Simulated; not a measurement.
# Zr8Cu2Si8Pb2N4O8, a composed functional: a self-consistent calculation at fixed positions

Program: an electronic-structure code (development build), plane waves with its own PAW datasets. The cell is a stack of two films. It was generated, and needn't be a real material.

## Input

Lengths are in Å, energies in eV and positions fractional. Keys for the starting density, mixing and convergence are left out.

```yaml
crystal:
  lattice:
    - [5.126472, 0.013873, 0.149529]
    - [0.528875, -8.302444, 0.237862]
    - [0.357419, -0.323577, 12.070743]
  atoms:
    - { symbol: Zr, position: [0.236618, 0.362066, 0.168795] }
    - { symbol: Zr, position: [0.939451, 0.478314, 0.458206] }
    - { symbol: Zr, position: [0.690185, 0.546718, 0.038212] }
    - { symbol: Zr, position: [0.407057, 0.662423, 0.325675] }
    - { symbol: Zr, position: [0.787824, 0.115083, 0.133266] }
    - { symbol: Zr, position: [0.503589, 0.243204, 0.414378] }
    - { symbol: Zr, position: [0.12542, 0.785998, 0.074675] }
    - { symbol: Zr, position: [0.85866, 0.904806, 0.355089] }
    - { symbol: Cu, position: [0.323519, 0.010394, 0.248007] }
    - { symbol: Cu, position: [0.030853, 0.136201, 0.530649] }
    - { symbol: Si, position: [0.713241, 0.396036, 0.249923] }
    - { symbol: Si, position: [0.403062, 0.506346, 0.534604] }
    - { symbol: Si, position: [0.934452, 0.631292, 0.249606] }
    - { symbol: Si, position: [0.650847, 0.746616, 0.53074] }
    - { symbol: Si, position: [0.283686, 0.078864, 0.048589] }
    - { symbol: Si, position: [0.006568, 0.200665, 0.337198] }
    - { symbol: Si, position: [0.639592, 0.829319, 0.161722] }
    - { symbol: Si, position: [0.35003, 0.935753, 0.442603] }
    - { symbol: Pb, position: [0.149339, 0.03701, 0.899131] }
    - { symbol: Pb, position: [0.152876, 0.537086, 0.864497] }
    - { symbol: "N", position: [0.113876, 0.227295, 0.643348] }
    - { symbol: "N", position: [0.616276, 0.336216, 0.756011] }
    - { symbol: "N", position: [0.108289, 0.83185, 0.642265] }
    - { symbol: "N", position: [0.58866, 0.736412, 0.755023] }
    - { symbol: O, position: [0.451859, 0.232843, 0.65068] }
    - { symbol: O, position: [0.965988, 0.342697, 0.746434] }
    - { symbol: O, position: [0.475234, 0.847118, 0.651897] }
    - { symbol: O, position: [0.959718, 0.719597, 0.750239] }
    - { symbol: O, position: [0.46209, 0.285652, 0.879462] }
    - { symbol: O, position: [0.468263, 0.780491, 0.882305] }
    - { symbol: O, position: [0.970059, 0.03976, 0.658529] }
    - { symbol: O, position: [0.471569, 0.533815, 0.744267] }
kpoints:
  mp_grid: { grid: [4, 2, 2], shift: [0.0, 0.5, 0.5] }
magnetization:
  spin_polarized: false
scf:
  occupations: { method: cold, width: 0.0336 }
  lower_state_search: "off"
hamiltonian:
  pseudopotentials: { kind: paw }
  xc: { exchange: rpbe, correlation: lda }
basis:
  ecutwfc: 420
```

## Result

- Free energy: -82618.0791 eV per cell, -2581.8150 eV per atom (its zero depends on the PAW datasets)
- Energy extrapolated to zero smearing: -82618.0788 eV per cell
- Valence electrons: 262
- k-points at the start of the run: 8
- Spin: not polarised

Electrons near each atom are the smooth valence density's integral over a sphere (radii in Å: Zr 1.40, Cu 1.40, Si 1.40, Pb 1.40, N 1.02, O 0.95). The spheres may overlap, only waves up to 11 Å⁻¹ are summed, and the values aren't ionic charges.

| Atom | Electrons |
|---|---|
| Zr 1 | 10.11 |
| Zr 2 | 10.11 |
| Zr 3 | 9.97 |
| Zr 4 | 10.22 |
| Zr 5 | 10.16 |
| Zr 6 | 10.19 |
| Zr 7 | 10.20 |
| Zr 8 | 10.27 |
| Cu 9 | 18.92 |
| Cu 10 | 20.03 |
| Si 11 | 3.94 |
| Si 12 | 3.39 |
| Si 13 | 3.94 |
| Si 14 | 3.75 |
| Si 15 | 4.28 |
| Si 16 | 3.91 |
| Si 17 | 3.85 |
| Si 18 | 3.63 |
| Pb 19 | 12.33 |
| Pb 20 | 12.07 |
| N 21 | 4.75 |
| N 22 | 4.39 |
| N 23 | 4.33 |
| N 24 | 4.48 |
| O 25 | 5.41 |
| O 26 | 5.46 |
| O 27 | 5.58 |
| O 28 | 5.49 |
| O 29 | 5.48 |
| O 30 | 5.51 |
| O 31 | 5.55 |
| O 32 | 5.55 |

Long-wave Fourier components of the smooth valence density, as its integral over the cell times exp(-iG·r), in electrons:

| h k l | d, Å | Re | Im |
|---|---|---|---|
| 0 0 1 | 12.042 | -11.8 | -8.48 |
| 0 1 0 | 8.295 | 16.5 | -10.5 |
| 0 1 1 | 7.009 | -11.4 | -0.21 |
| 0 1 -1 | 6.666 | -12.4 | 35.9 |
| 0 0 2 | 6.021 | -17.5 | 0.80 |
| 1 0 0 | 5.111 | 11.6 | -30.2 |
| 0 1 2 | 5.002 | -11.0 | -25.3 |
| 1 0 1 | 4.801 | -9.31 | 0.85 |
| 0 1 -2 | 4.753 | 8.82 | 4.16 |
| 1 0 -1 | 4.614 | -10.6 | -17.4 |
| 1 1 0 | 4.470 | 10.3 | -25.6 |
| 1 1 1 | 4.300 | 1.29 | 18.8 |
| 1 -1 0 | 4.242 | 18.4 | -6.20 |
| 0 2 0 | 4.147 | 4.54 | -15.2 |

This state isn't known to be the ground state.
